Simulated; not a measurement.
# B2TmIr3, a composed functional: a self-consistent calculation at fixed positions

Program: an electronic-structure code (development build), plane waves with its own PAW datasets. The cell is a known structure type with other elements put in, then strained and with its atoms displaced. It was generated, and needn't be a real material.

## Input

Lengths are in Å, energies in eV and positions fractional. Keys for the starting density, mixing and convergence are left out.

```yaml
crystal:
  lattice:
    - [5.469084, 0.1036, 0.001257]
    - [-2.644822, 4.593693, 0.077084]
    - [0.000724, 0.051685, 3.204212]
  atoms:
    - { symbol: B, position: [0.297442, 0.681853, 0.028428] }
    - { symbol: B, position: [0.697795, 0.357939, 0.940589] }
    - { symbol: Tm, position: [0.996712, 0.060782, 0.100817] }
    - { symbol: Ir, position: [0.500287, 0.034447, 0.521905] }
    - { symbol: Ir, position: [0.537958, 0.523116, 0.531476] }
    - { symbol: Ir, position: [0.041421, 0.499695, 0.465071] }
kpoints:
  mp_grid: { grid: [4, 4, 6], shift: [0.0, 0.5, 0.5] }
magnetization:
  spin_polarized: false
scf:
  occupations: { method: methfessel_paxton, width: 0.2345 }
  lower_state_search: "off"
hamiltonian:
  pseudopotentials: { kind: paw }
  xc: { exchange: { pbe: 0.5, slater: 0.5 }, correlation: vwn5 }
basis:
  ecutwfc: 420
```

## Result

- Free energy: -48683.6366 eV per cell, -8113.9394 eV per atom (its zero depends on the PAW datasets)
- Energy extrapolated to zero smearing: -48683.6265 eV per cell
- Valence electrons: 80
- k-points at the start of the run: 48
- Spin: not polarised

Electrons near each atom are the smooth valence density's integral over a sphere (radii in Å: B 1.15, Tm 1.40, Ir 1.40). The spheres may overlap, only waves up to 11 Å⁻¹ are summed, and the values aren't ionic charges.

| Atom | Electrons |
|---|---|
| B 1 | 3.33 |
| B 2 | 3.29 |
| Tm 3 | 21.12 |
| Ir 4 | 16.36 |
| Ir 5 | 16.32 |
| Ir 6 | 16.64 |

Long-wave Fourier components of the smooth valence density, as its integral over the cell times exp(-iG·r), in electrons:

| h k l | d, Å | Re | Im |
|---|---|---|---|
| 1 0 0 | 4.791 | 4.29 | 0.12 |
| 0 1 0 | 4.641 | 1.93 | -7.86 |
| 1 -1 0 | 4.633 | 2.20 | 6.50 |
| 0 0 1 | 3.203 | -15.1 | -8.19 |
| 1 1 0 | 2.738 | 6.81 | -4.51 |
| 2 -1 0 | 2.733 | 8.03 | 16.0 |
| 1 0 1 | 2.683 | 18.6 | -13.3 |
| 0 1 1 | 2.678 | 15.8 | -10.4 |
| 1 -1 -1 | 2.656 | 12.7 | 10.5 |
| 1 -2 0 | 2.650 | 4.03 | 4.56 |
| 1 0 -1 | 2.643 | 21.1 | 13.9 |
| 1 -1 1 | 2.614 | 22.2 | -0.76 |
| 0 1 -1 | 2.596 | 20.7 | 3.23 |
| 2 0 0 | 2.395 | 33.1 | -6.98 |

This state isn't known to be the ground state.
